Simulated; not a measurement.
# BiPd3, r2SCAN: a self-consistent calculation at fixed positions

Program: an electronic-structure code (development build), plane waves with its own PAW datasets. The cell is a known structure type with other elements put in, at an estimated volume. It was generated, and needn't be a real material.

## Input

Lengths are in Å, energies in eV and positions fractional. Keys for the starting density, mixing and convergence are left out.

```yaml
crystal:
  lattice:
    - [3.979094, 0.0, 0.0]
    - [0.0, 3.979094, 0.0]
    - [0.0, 0.0, 3.979094]
  atoms:
    - { symbol: Bi, position: [0.0, 0.0, 0.0] }
    - { symbol: Pd, position: [0.0, 0.5, 0.5] }
    - { symbol: Pd, position: [0.5, 0.0, 0.5] }
    - { symbol: Pd, position: [0.5, 0.5, 0.0] }
kpoints:
  mp_grid: { grid: [5, 5, 5], shift: [0.0, 0.0, 0.0] }
magnetization:
  spin_polarized: false
scf:
  occupations: { method: gaussian, width: 0.0591 }
  lower_state_search: "off"
hamiltonian:
  pseudopotentials: { kind: paw }
  xc: r2scan
basis:
  ecutwfc: 500
```

## Result

- Free energy: -33368.8929 eV per cell, -8342.2232 eV per atom (its zero depends on the PAW datasets)
- Energy extrapolated to zero smearing: -33368.8895 eV per cell
- Valence electrons: 69
- k-points at the start of the run: 10
- Spin: not polarised

Electrons near each atom are the smooth valence density's integral over a sphere (radii in Å: Bi 1.40, Pd 1.40). The spheres may overlap, only waves up to 11 Å⁻¹ are summed, and the values aren't ionic charges.

| Atom | Electrons |
|---|---|
| Bi 1 | 13.03 |
| Pd 2 | 17.51 |
| Pd 3 | 17.51 |
| Pd 4 | 17.51 |

Long-wave Fourier components of the smooth valence density, as its integral over the cell times exp(-iG·r), in electrons:

| h k l | d, Å | Re | Im |
|---|---|---|---|
| 0 0 1 | 3.979 | -3.92 | 0.00 |
| 0 1 0 | 3.979 | -3.92 | 0.00 |
| 1 0 0 | 3.979 | -3.92 | 0.00 |
| 0 1 1 | 2.814 | -3.75 | 0.00 |
| 0 1 -1 | 2.814 | -3.75 | 0.00 |
| 1 0 1 | 2.814 | -3.75 | 0.00 |
| 1 0 -1 | 2.814 | -3.75 | 0.00 |
| 1 1 0 | 2.814 | -3.75 | 0.00 |
| 1 -1 0 | 2.814 | -3.75 | 0.00 |
| 1 1 1 | 2.297 | 32.5 | 0.00 |
| 1 1 -1 | 2.297 | 32.5 | 0.00 |
| 1 -1 1 | 2.297 | 32.5 | 0.00 |
| 1 -1 -1 | 2.297 | 32.5 | 0.00 |
| 0 0 2 | 1.990 | 26.4 | 0.00 |

This state isn't known to be the ground state.
